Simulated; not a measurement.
# Tl4Pb2Hf2S8, r2SCAN: a self-consistent calculation at fixed positions

Program: an electronic-structure code (development build), plane waves with its own PAW datasets. The cell is a slab in vacuum. It was generated, and needn't be a real material.

## Input

Lengths are in Å, energies in eV and positions fractional. Keys for the starting density, mixing and convergence are left out.

```yaml
crystal:
  lattice:
    - [6.531914, 0.0, 0.0]
    - [-2.195473, 8.691334, 0.0]
    - [0.0, 0.0, 23.13574932]
  atoms:
    - { symbol: Tl, position: [0.187537, 0.336568, 0.441541] }
    - { symbol: Tl, position: [0.158689, 0.111724, 0.60170795] }
    - { symbol: Tl, position: [0.759168, 0.465373, 0.37001656] }
    - { symbol: Tl, position: [0.653856, 0.216951, 0.52003457] }
    - { symbol: Pb, position: [0.202169, 0.843445, 0.44180031] }
    - { symbol: Pb, position: [0.744964, 0.959926, 0.36739679] }
    - { symbol: Hf, position: [0.13294, 0.604257, 0.60297373] }
    - { symbol: Hf, position: [0.674303, 0.721248, 0.52532891] }
    - { symbol: S, position: [0.87796, 0.763841, 0.62192296] }
    - { symbol: S, position: [0.394539, 0.465517, 0.56509397] }
    - { symbol: S, position: [0.934147, 0.571965, 0.49968055] }
    - { symbol: S, position: [0.394372, 0.851178, 0.55825784] }
    - { symbol: S, position: [0.441767, 0.144496, 0.38779358] }
    - { symbol: S, position: [0.90585, 0.324297, 0.63260321] }
    - { symbol: S, position: [0.513046, 0.661253, 0.42501038] }
    - { symbol: S, position: [0.894244, 0.998863, 0.48939527] }
kpoints:
  mp_grid: { grid: [3, 2, 1], shift: [0.0, 0.5, 0.0] }
magnetization:
  spin_polarized: false
scf:
  occupations: { method: fermi_dirac }
  lower_state_search: "off"
hamiltonian:
  pseudopotentials: { kind: paw }
  xc: r2scan
efield:
  axis: 3
  dipole_correction: true
basis:
  ecutwfc: 500
```

## Result

- Free energy: -108400.2820 eV per cell, -6775.0176 eV per atom (its zero depends on the PAW datasets)
- Energy extrapolated to zero smearing: -108400.2611 eV per cell
- Valence electrons: 180
- k-points at the start of the run: 3
- Spin: not polarised

Electrons near each atom are the smooth valence density's integral over a sphere (radii in Å: Tl 1.40, Pb 1.40, Hf 1.40, S 1.32). The spheres may overlap, only waves up to 11 Å⁻¹ are summed, and the values aren't ionic charges.

| Atom | Electrons |
|---|---|
| Tl 1 | 11.14 |
| Tl 2 | 11.15 |
| Tl 3 | 11.14 |
| Tl 4 | 11.17 |
| Pb 5 | 11.83 |
| Pb 6 | 11.79 |
| Hf 7 | 23.72 |
| Hf 8 | 23.84 |
| S 9 | 5.36 |
| S 10 | 5.33 |
| S 11 | 5.38 |
| S 12 | 5.36 |
| S 13 | 5.15 |
| S 14 | 5.17 |
| S 15 | 5.30 |
| S 16 | 5.27 |

Long-wave Fourier components of the smooth valence density, as its integral over the cell times exp(-iG·r), in electrons:

| h k l | d, Å | Re | Im |
|---|---|---|---|
| 0 0 1 | 23.136 | -153 | 5.95 |
| 0 0 2 | 11.568 | 86.7 | -12.7 |
| 0 1 0 | 8.691 | -13.7 | 27.0 |
| 0 1 1 | 8.136 | 3.55 | -36.7 |
| 0 1 -1 | 8.136 | 19.5 | -14.1 |
| 0 0 3 | 7.712 | -16.6 | 18.5 |
| 0 1 2 | 6.949 | 7.66 | 37.8 |
| 0 1 -2 | 6.949 | -19.3 | 3.88 |
| 1 0 0 | 6.333 | 11.2 | 8.65 |
| 1 0 1 | 6.108 | 10.6 | 8.72 |
| 1 0 -1 | 6.108 | -23.2 | -21.7 |
| 1 -1 0 | 5.845 | -0.18 | 4.95 |
| 0 0 4 | 5.784 | -26.2 | -19.8 |
| 0 1 3 | 5.769 | -16.3 | -28.8 |

This state isn't known to be the ground state.
